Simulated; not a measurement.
# Ca2Cl2S2, a composed functional: a self-consistent calculation at fixed positions

Program: an electronic-structure code (development build), plane waves with its own PAW datasets. The cell is a known structure type with other elements put in, then strained and with its atoms displaced. It was generated, and needn't be a real material.

## Input

Lengths are in Å, energies in eV and positions fractional. Keys for the starting density, mixing and convergence are left out.

```yaml
crystal:
  lattice:
    - [3.93248, 0.056319, 0.003524]
    - [0.056319, 3.988296, -0.049556]
    - [0.00617, -0.086768, 6.963275]
  atoms:
    - { symbol: Ca, position: [0.262065, 0.255764, 0.173229] }
    - { symbol: Ca, position: [0.769546, 0.738814, 0.815249] }
    - { symbol: Cl, position: [0.306035, 0.334571, 0.610929] }
    - { symbol: Cl, position: [0.735501, 0.656945, 0.340806] }
    - { symbol: S, position: [0.754321, 0.283101, 0.022596] }
    - { symbol: S, position: [0.272535, 0.784629, 0.976202] }
kpoints:
  mp_grid: { grid: [5, 5, 3], shift: [0.0, 0.0, 0.5] }
magnetization:
  spin_polarized: false
scf:
  occupations: { method: cold, width: 0.0119 }
  lower_state_search: "off"
hamiltonian:
  pseudopotentials: { kind: paw }
  xc: { exchange: r2scan, correlation: pbesol }
basis:
  ecutwfc: 500
```

## Result

- Free energy: -7644.2278 eV per cell, -1274.0380 eV per atom (its zero depends on the PAW datasets)
- Energy extrapolated to zero smearing: -7644.2277 eV per cell
- Valence electrons: 46
- k-points at the start of the run: 38
- Spin: not polarised

Electrons near each atom are the smooth valence density's integral over a sphere (radii in Å: Ca 1.40, Cl 1.28, S 1.32). The spheres may overlap, only waves up to 11 Å⁻¹ are summed, and the values aren't ionic charges.

| Atom | Electrons |
|---|---|
| Ca 1 | 9.26 |
| Ca 2 | 9.10 |
| Cl 3 | 6.27 |
| Cl 4 | 6.28 |
| S 5 | 5.71 |
| S 6 | 5.73 |

Long-wave Fourier components of the smooth valence density, as its integral over the cell times exp(-iG·r), in electrons:

| h k l | d, Å | Re | Im |
|---|---|---|---|
| 0 0 1 | 6.962 | 9.58 | -0.92 |
| 0 1 0 | 3.986 | -5.81 | -0.19 |
| 1 0 0 | 3.931 | -2.19 | 0.14 |
| 0 1 -1 | 3.497 | 9.72 | -0.03 |
| 0 0 2 | 3.481 | -2.62 | -0.87 |
| 1 0 1 | 3.427 | -3.16 | 0.78 |
| 0 1 1 | 3.423 | -4.27 | 1.04 |
| 1 0 -1 | 3.420 | 5.25 | -0.05 |
| 1 1 0 | 2.840 | -10.7 | -0.05 |
| 1 -1 0 | 2.760 | 11.5 | -2.73 |
| 0 1 -2 | 2.655 | 14.7 | -2.11 |
| 1 1 -1 | 2.644 | 4.77 | -2.14 |
| 1 1 1 | 2.615 | -0.42 | -1.02 |
| 1 0 2 | 2.609 | -12.2 | -0.78 |

This state isn't known to be the ground state.
